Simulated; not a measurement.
# AsNd3, a composed functional: a self-consistent calculation at fixed positions

Program: an electronic-structure code (development build), plane waves with its own PAW datasets. The cell is a known structure type with other elements put in, then strained and with its atoms displaced. It was generated, and needn't be a real material.

## Input

Lengths are in Å, energies in eV and positions fractional. Keys for the starting density, mixing and convergence are left out.

```yaml
crystal:
  lattice:
    - [4.947377, 0.126998, 0.049226]
    - [0.126998, 4.783022, -0.038638]
    - [0.049226, -0.038638, 4.597399]
  atoms:
    - { symbol: As, position: [0.983251, 0.026301, 0.993113] }
    - { symbol: Nd, position: [0.054011, 0.496718, 0.530505] }
    - { symbol: Nd, position: [0.610439, 0.971503, 0.531673] }
    - { symbol: Nd, position: [0.479662, 0.468773, 0.04892] }
kpoints:
  mp_grid: { grid: [4, 4, 4], shift: [0.5, 0.0, 0.0] }
magnetization:
  spin_polarized: false
scf:
  occupations: { method: fermi_dirac }
  lower_state_search: standard
hamiltonian:
  pseudopotentials: { kind: paw }
  xc: { exchange: r2scan, correlation: pbe }
basis:
  ecutwfc: 500
```

## Result

- Free energy: -26890.6502 eV per cell, -6722.6626 eV per atom (its zero depends on the PAW datasets)
- Energy extrapolated to zero smearing: -26890.2766 eV per cell
- Valence electrons: 57
- k-points at the start of the run: 32
- Spin: not polarised

Electrons near each atom are the smooth valence density's integral over a sphere (radii in Å: As 1.40, Nd 1.40). The spheres may overlap, only waves up to 11 Å⁻¹ are summed, and the values aren't ionic charges.

| Atom | Electrons |
|---|---|
| As 1 | 14.10 |
| Nd 2 | 11.70 |
| Nd 3 | 11.71 |
| Nd 4 | 11.70 |

Long-wave Fourier components of the smooth valence density, as its integral over the cell times exp(-iG·r), in electrons:

| h k l | d, Å | Re | Im |
|---|---|---|---|
| 1 0 0 | 4.941 | 4.33 | 3.22 |
| 0 1 0 | 4.778 | 2.42 | -2.50 |
| 0 0 1 | 4.596 | 2.53 | 1.40 |
| 1 1 0 | 3.529 | 4.40 | 8.25 |
| 1 0 1 | 3.402 | 1.66 | 0.82 |
| 1 -1 0 | 3.348 | 6.31 | 10.7 |
| 0 1 -1 | 3.341 | 4.60 | -7.02 |
| 1 0 -1 | 3.330 | 3.46 | -4.92 |
| 0 1 1 | 3.284 | 3.44 | -1.62 |
| 1 1 1 | 2.802 | 25.2 | -6.85 |
| 1 1 -1 | 2.796 | 25.8 | -0.11 |
| 1 -1 1 | 2.741 | 22.0 | -7.24 |
| 1 -1 -1 | 2.673 | 24.2 | -0.99 |
| 2 0 0 | 2.471 | 17.9 | -4.81 |

This state isn't known to be the ground state.
